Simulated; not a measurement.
# Si2Ag2Tb2, PBE: a self-consistent calculation at fixed positions

Program: an electronic-structure code (development build), plane waves with its own PAW datasets. The cell is a known structure type with other elements put in, at an estimated volume. It was generated, and needn't be a real material.

## Input

Lengths are in Å, energies in eV and positions fractional. Keys for the starting density, mixing and convergence are left out.

```yaml
crystal:
  lattice:
    - [2.204544, 3.818383, 0.0]
    - [-2.204544, 3.818383, 0.0]
    - [0.0, 0.0, 7.637733]
  atoms:
    - { symbol: Si, position: [0.3333, 0.3334, 0.4582] }
    - { symbol: Si, position: [0.6666, 0.6667, 0.9582] }
    - { symbol: Ag, position: [0.3333, 0.3334, 0.0014] }
    - { symbol: Ag, position: [0.6666, 0.6667, 0.5014] }
    - { symbol: Tb, position: [0.0, 0.0, 0.25] }
    - { symbol: Tb, position: [0.0, 0.0, 0.75] }
kpoints:
  mp_grid: { grid: [5, 5, 3], shift: [0.0, 0.0, 0.5] }
magnetization:
  spin_polarized: false
scf:
  occupations: { method: fermi_dirac }
  lower_state_search: "off"
hamiltonian:
  pseudopotentials: { kind: paw }
  xc: pbe
basis:
  ecutwfc: 420
```

## Result

- Free energy: -36333.0486 eV per cell, -6055.5081 eV per atom (its zero depends on the PAW datasets)
- Energy extrapolated to zero smearing: -36332.2074 eV per cell
- Valence electrons: 84
- k-points at the start of the run: 24
- Spin: not polarised

Electrons near each atom are the smooth valence density's integral over a sphere (radii in Å: Si 1.40, Ag 1.40, Tb 1.40). The spheres may overlap, only waves up to 11 Å⁻¹ are summed, and the values aren't ionic charges.

| Atom | Electrons |
|---|---|
| Si 1 | 3.33 |
| Si 2 | 3.33 |
| Ag 3 | 18.25 |
| Ag 4 | 18.25 |
| Tb 5 | 16.83 |
| Tb 6 | 16.83 |

Long-wave Fourier components of the smooth valence density, as the integral over the cell of the density times exp(-iG·r), in electrons:

| h k l | d, Å | Re | Im |
|---|---|---|---|
| 0 0 2 | 3.819 | 5.09 | 1.45 |
| 1 1 0 | 3.818 | 10.7 | 0.00 |
| 0 1 0 | 3.818 | 10.7 | 0.01 |
| 1 0 0 | 3.818 | 10.7 | -0.01 |
| 1 1 1 | 3.415 | 0.93 | 21.3 |
| 1 1 -1 | 3.415 | -0.93 | 21.3 |
| 0 1 1 | 3.415 | -0.94 | -21.3 |
| 0 1 -1 | 3.415 | 0.93 | -21.3 |
| 1 0 1 | 3.415 | -0.93 | -21.3 |
| 1 0 -1 | 3.415 | 0.94 | -21.3 |
| 1 1 2 | 2.700 | -33.5 | -0.17 |
| 1 1 -2 | 2.700 | -33.5 | 0.17 |
| 0 1 2 | 2.700 | -33.5 | -0.17 |
| 0 1 -2 | 2.700 | -33.5 | 0.18 |

This state isn't known to be the ground state. Spin polarisation was switched off, and a magnetic state may lie much lower.
